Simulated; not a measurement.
# Bi2Ba4Sb4, r2SCAN: a self-consistent calculation at fixed positions

Program: an electronic-structure code (development build), plane waves with its own PAW datasets. The cell is a slab in vacuum. It was generated, and needn't be a real material.

## Input

Lengths are in Å, energies in eV and positions fractional. Keys for the starting density, mixing and convergence are left out.

```yaml
crystal:
  lattice:
    - [8.229611, 0.0, 0.0]
    - [0.042805, -4.94054, 0.0]
    - [0.0, 0.0, 19.177319]
  atoms:
    - { symbol: Bi, position: [0.120723, 0.102533, 0.059867] }
    - { symbol: Bi, position: [0.549928, 0.626152, 0.313982] }
    - { symbol: Ba, position: [0.560554, 0.118266, 0.175966] }
    - { symbol: Ba, position: [0.031712, 0.606914, 0.4288] }
    - { symbol: Ba, position: [0.067417, 0.62137, 0.196576] }
    - { symbol: Ba, position: [0.494056, 0.114104, 0.45806] }
    - { symbol: Sb, position: [0.802704, 0.618511, 0.062185] }
    - { symbol: Sb, position: [0.259741, 0.110365, 0.319209] }
    - { symbol: Sb, position: [0.387193, 0.5895, 0.055526] }
    - { symbol: Sb, position: [0.843465, 0.112902, 0.313031] }
kpoints:
  mp_grid: { grid: [3, 4, 1], shift: [0.5, 0.0, 0.0] }
magnetization:
  spin_polarized: false
scf:
  occupations: { method: methfessel_paxton, width: 0.1326 }
  lower_state_search: "off"
hamiltonian:
  pseudopotentials: { kind: paw }
  xc: r2scan
basis:
  ecutwfc: 500
```

## Result

- Free energy: -74680.7032 eV per cell, -7468.0703 eV per atom (its zero depends on the PAW datasets)
- Energy extrapolated to zero smearing: -74680.6976 eV per cell
- Valence electrons: 130
- k-points at the start of the run: 7
- Spin: not polarised

Electrons near each atom are the smooth valence density's integral over a sphere (radii in Å: Bi 1.40, Ba 1.40, Sb 1.40). The spheres may overlap, only waves up to 11 Å⁻¹ are summed, and the values aren't ionic charges.

| Atom | Electrons |
|---|---|
| Bi 1 | 12.71 |
| Bi 2 | 12.77 |
| Ba 3 | 7.34 |
| Ba 4 | 7.30 |
| Ba 5 | 7.35 |
| Ba 6 | 7.33 |
| Sb 7 | 12.93 |
| Sb 8 | 13.09 |
| Sb 9 | 12.93 |
| Sb 10 | 13.05 |

Long-wave Fourier components of the smooth valence density, as its integral over the cell times exp(-iG·r), in electrons:

| h k l | d, Å | Re | Im |
|---|---|---|---|
| 0 0 1 | 19.177 | 13.2 | -81.2 |
| 0 0 2 | 9.589 | 3.01 | 1.50 |
| 1 0 0 | 8.229 | -2.55 | -5.65 |
| 1 0 1 | 7.562 | 4.79 | -0.89 |
| 1 0 -1 | 7.562 | 6.29 | -5.36 |
| 0 0 3 | 6.392 | 33.7 | -29.4 |
| 1 0 2 | 6.245 | 1.13 | -10.4 |
| 1 0 -2 | 6.245 | 4.64 | -2.54 |
| 1 0 3 | 5.048 | -5.99 | -5.81 |
| 1 0 -3 | 5.048 | 5.44 | 2.84 |
| 0 1 0 | 4.941 | 0.55 | 0.08 |
| 0 0 4 | 4.794 | 1.08 | -46.3 |
| 0 1 1 | 4.784 | -16.1 | 5.17 |
| 0 1 -1 | 4.784 | -9.88 | 15.1 |

This state isn't known to be the ground state.
